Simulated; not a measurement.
# Pb2Cr2O6, r2SCAN: a self-consistent calculation at fixed positions

Program: an electronic-structure code (development build), plane waves with its own PAW datasets. The cell is a known structure type with other elements put in, at an estimated volume. It was generated, and needn't be a real material.

## Input

Lengths are in Å, energies in eV and positions fractional. Keys for the starting density, mixing and convergence are left out.

```yaml
crystal:
  lattice:
    - [3.86400582, 3.86400582, 0.0]
    - [3.86400582, -3.86400582, 0.0]
    - [0.0, 0.0, 3.92836866]
  atoms:
    - { symbol: Pb, position: [0.0, 0.0, 0.0] }
    - { symbol: Pb, position: [0.5, 0.5, 0.0] }
    - { symbol: Cr, position: [0.0, 0.5, 0.523], spin: 3.0 }
    - { symbol: Cr, position: [0.5, 0.0, 0.523], spin: 3.0 }
    - { symbol: O, position: [0.0, 0.5, 0.061] }
    - { symbol: O, position: [0.5, 0.0, 0.061] }
    - { symbol: O, position: [0.25, 0.25, 0.563] }
    - { symbol: O, position: [0.75, 0.75, 0.563] }
    - { symbol: O, position: [0.25, 0.75, 0.563] }
    - { symbol: O, position: [0.75, 0.25, 0.563] }
kpoints:
  mp_grid: { grid: [4, 4, 5], shift: [0.5, 0.5, 0.0] }
magnetization:
  spin_polarized: true
scf:
  occupations: { method: fermi_dirac }
hamiltonian:
  pseudopotentials: { kind: paw }
  xc: r2scan
basis:
  ecutwfc: 500
```

## Result

- Free energy: -34020.4726 eV per cell, -3402.0473 eV per atom (its zero depends on the PAW datasets)
- Energy extrapolated to zero smearing: -34020.3940 eV per cell
- Valence electrons: 92
- k-points at the start of the run: 9
- Spin: collinear
- Total spin moment of the cell: about 4.0 μB

Electrons near each atom are the smooth valence density's integral over a sphere (radii in Å: Pb 1.40, Cr 1.40, O 0.95). The spheres may overlap, only waves up to 11 Å⁻¹ are summed, and the values aren't ionic charges. The spin moments are the program's own, from other spheres that don't overlap.

| Atom | Electrons | Spin moment, μB |
|---|---|---|
| Pb 1 | 11.79 | -0.03 |
| Pb 2 | 11.79 | -0.03 |
| Cr 3 | 14.41 | 1.78 |
| Cr 4 | 14.41 | 1.78 |
| O 5 | 5.71 | -0.07 |
| O 6 | 5.71 | -0.07 |
| O 7 | 5.72 | -0.06 |
| O 8 | 5.72 | -0.06 |
| O 9 | 5.72 | -0.06 |
| O 10 | 5.72 | -0.06 |

Long-wave Fourier components of the smooth valence density, as the integral over the cell of the density times exp(-iG·r), in electrons:

| h k l | d, Å | Re | Im |
|---|---|---|---|
| 0 0 1 | 3.928 | -11.8 | 7.04 |
| 1 1 0 | 3.864 | -12.8 | 0.00 |
| 1 -1 0 | 3.864 | -12.8 | 0.00 |
| 1 1 1 | 2.755 | 22.9 | 0.68 |
| 1 1 -1 | 2.755 | 22.9 | -0.68 |
| 1 -1 1 | 2.755 | 22.9 | 0.68 |
| 1 -1 -1 | 2.755 | 22.9 | -0.68 |
| 0 2 0 | 2.732 | 22.3 | 0.00 |
| 2 0 0 | 2.732 | 22.3 | 0.00 |
| 2 0 1 | 2.243 | 15.3 | -6.01 |
| 2 0 -1 | 2.243 | 15.3 | 6.01 |
| 0 2 1 | 2.243 | 15.3 | -6.01 |
| 0 2 -1 | 2.243 | 15.3 | 6.01 |
| 0 0 2 | 1.964 | 33.2 | -16.2 |

This state isn't known to be the ground state.
